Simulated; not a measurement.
# Bi2O4BrEr, r2SCAN: a self-consistent calculation at fixed positions

Program: an electronic-structure code (development build), plane waves with its own PAW datasets. The cell is disordered. It was generated, and needn't be a real material.

## Input

Lengths are in Å, energies in eV and positions fractional. Keys for the starting density, mixing and convergence are left out.

```yaml
crystal:
  lattice:
    - [5.66743, 0.638169, 0.502692]
    - [0.777384, 4.70434, -0.747217]
    - [0.30608, 0.006522, 6.014089]
  atoms:
    - { symbol: Bi, position: [0.236453, 0.729578, 0.365379] }
    - { symbol: Bi, position: [0.594627, 0.118946, 0.184898] }
    - { symbol: O, position: [0.705892, 0.592532, 0.220438] }
    - { symbol: O, position: [0.039023, 0.146497, 0.176292] }
    - { symbol: O, position: [0.711374, 0.437749, 0.898252] }
    - { symbol: O, position: [0.97975, 0.710374, 0.059018] }
    - { symbol: Br, position: [0.768362, 0.68345, 0.59624] }
    - { symbol: Er, position: [0.317489, 0.265922, 0.740116] }
kpoints:
  mp_grid: { grid: [4, 4, 3], shift: [0.0, 0.0, 0.5] }
magnetization:
  spin_polarized: false
scf:
  occupations: { method: fermi_dirac }
  lower_state_search: standard
hamiltonian:
  pseudopotentials: { kind: paw }
  xc: r2scan
basis:
  ecutwfc: 500
```

## Result

- Free energy: -41975.1340 eV per cell, -5246.8917 eV per atom (its zero depends on the PAW datasets)
- Energy extrapolated to zero smearing: -41974.8778 eV per cell
- Valence electrons: 83
- k-points at the start of the run: 26
- Spin: not polarised

Electrons near each atom are the smooth valence density's integral over a sphere (radii in Å: Bi 1.40, O 0.95, Br 1.40, Er 1.40). The spheres may overlap, only waves up to 11 Å⁻¹ are summed, and the values aren't ionic charges.

| Atom | Electrons |
|---|---|
| Bi 1 | 12.70 |
| Bi 2 | 12.62 |
| O 3 | 5.40 |
| O 4 | 5.37 |
| O 5 | 5.38 |
| O 6 | 5.38 |
| Br 7 | 6.03 |
| Er 8 | 19.78 |

Long-wave Fourier components of the smooth valence density, as its integral over the cell times exp(-iG·r), in electrons:

| h k l | d, Å | Re | Im |
|---|---|---|---|
| 0 0 1 | 5.857 | 4.30 | -7.40 |
| 1 0 0 | 5.443 | -7.84 | -6.99 |
| 0 1 0 | 4.584 | -4.44 | -8.27 |
| 1 0 1 | 4.410 | 13.5 | 6.49 |
| 1 1 0 | 4.121 | -9.53 | 10.4 |
| 0 1 -1 | 3.994 | -16.8 | -0.32 |
| 1 0 -1 | 3.667 | -9.08 | 16.2 |
| 1 1 -1 | 3.421 | 0.67 | 18.9 |
| 1 1 1 | 3.322 | -4.17 | -16.8 |
| 0 1 1 | 3.319 | 16.8 | -16.1 |
| 1 -1 0 | 3.104 | 6.23 | -16.1 |
| 1 -1 1 | 3.051 | 5.79 | 15.8 |
| 0 0 2 | 2.929 | -21.4 | -5.83 |
| 1 0 2 | 2.802 | 19.1 | 8.64 |

This state isn't known to be the ground state.
